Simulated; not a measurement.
# Sn3Ti, PBE with spin-orbit coupling: a self-consistent calculation at fixed positions

Program: an electronic-structure code (development build), plane waves with its own PAW datasets. The cell is a known structure type with other elements put in, at an estimated volume. It was generated, and needn't be a real material.

## Input

Lengths are in Å, energies in eV and positions fractional. Keys for the starting density, mixing and convergence are left out.

```yaml
crystal:
  lattice:
    - [4.44092468, 0.0, 0.0]
    - [0.0, 4.44092468, 0.0]
    - [0.0, 0.0, 4.44092468]
  atoms:
    - { symbol: Sn, position: [0.0, 0.5, 0.5] }
    - { symbol: Sn, position: [0.5, 0.0, 0.5] }
    - { symbol: Sn, position: [0.5, 0.5, 0.0] }
    - { symbol: Ti, position: [0.0, 0.0, 0.0], spin: 1, spin_axis: [1.0, 0.0, 0.0] }
kpoints:
  mp_grid: { grid: [4, 4, 4], shift: [0.5, 0.5, 0.5] }
magnetization:
  noncollinear: true
  spin_orbit: true
scf:
  occupations: { method: fermi_dirac }
hamiltonian:
  pseudopotentials: { kind: paw_fr }
  xc: pbe
basis:
  ecutwfc: 420
```

## Result

- Free energy: -20578.3349 eV per cell, -5144.5837 eV per atom (its zero depends on the PAW datasets)
- Energy extrapolated to zero smearing: -20578.2770 eV per cell
- Valence electrons: 54
- k-points at the start of the run: 6
- Spin: spinor wavefunctions, with every site's spin moment under 0.01 μB

Electrons near each atom are the smooth valence density's integral over a sphere (radii in Å: Sn 1.40, Ti 1.40). The spheres may overlap, only waves up to 11 Å⁻¹ are summed, and the values aren't ionic charges.

| Atom | Electrons |
|---|---|
| Sn 1 | 12.32 |
| Sn 2 | 12.32 |
| Sn 3 | 12.32 |
| Ti 4 | 10.67 |

Long-wave Fourier components of the smooth valence density, as its integral over the cell times exp(-iG·r), in electrons:

| h k l | d, Å | Re | Im |
|---|---|---|---|
| 0 0 1 | 4.441 | -1.33 | 0.00 |
| 0 1 0 | 4.441 | -1.33 | 0.00 |
| 1 0 0 | 4.441 | -1.33 | 0.00 |
| 0 1 1 | 3.140 | -1.00 | 0.00 |
| 0 1 -1 | 3.140 | -1.00 | 0.00 |
| 1 0 1 | 3.140 | -1.00 | 0.00 |
| 1 0 -1 | 3.140 | -1.00 | 0.00 |
| 1 1 0 | 3.140 | -1.00 | 0.00 |
| 1 -1 0 | 3.140 | -1.00 | 0.00 |
| 1 1 1 | 2.564 | 27.3 | 0.00 |
| 1 1 -1 | 2.564 | 27.3 | 0.00 |
| 1 -1 1 | 2.564 | 27.3 | 0.00 |
| 1 -1 -1 | 2.564 | 27.3 | 0.00 |
| 0 0 2 | 2.220 | 23.3 | 0.00 |

This state isn't known to be the ground state.
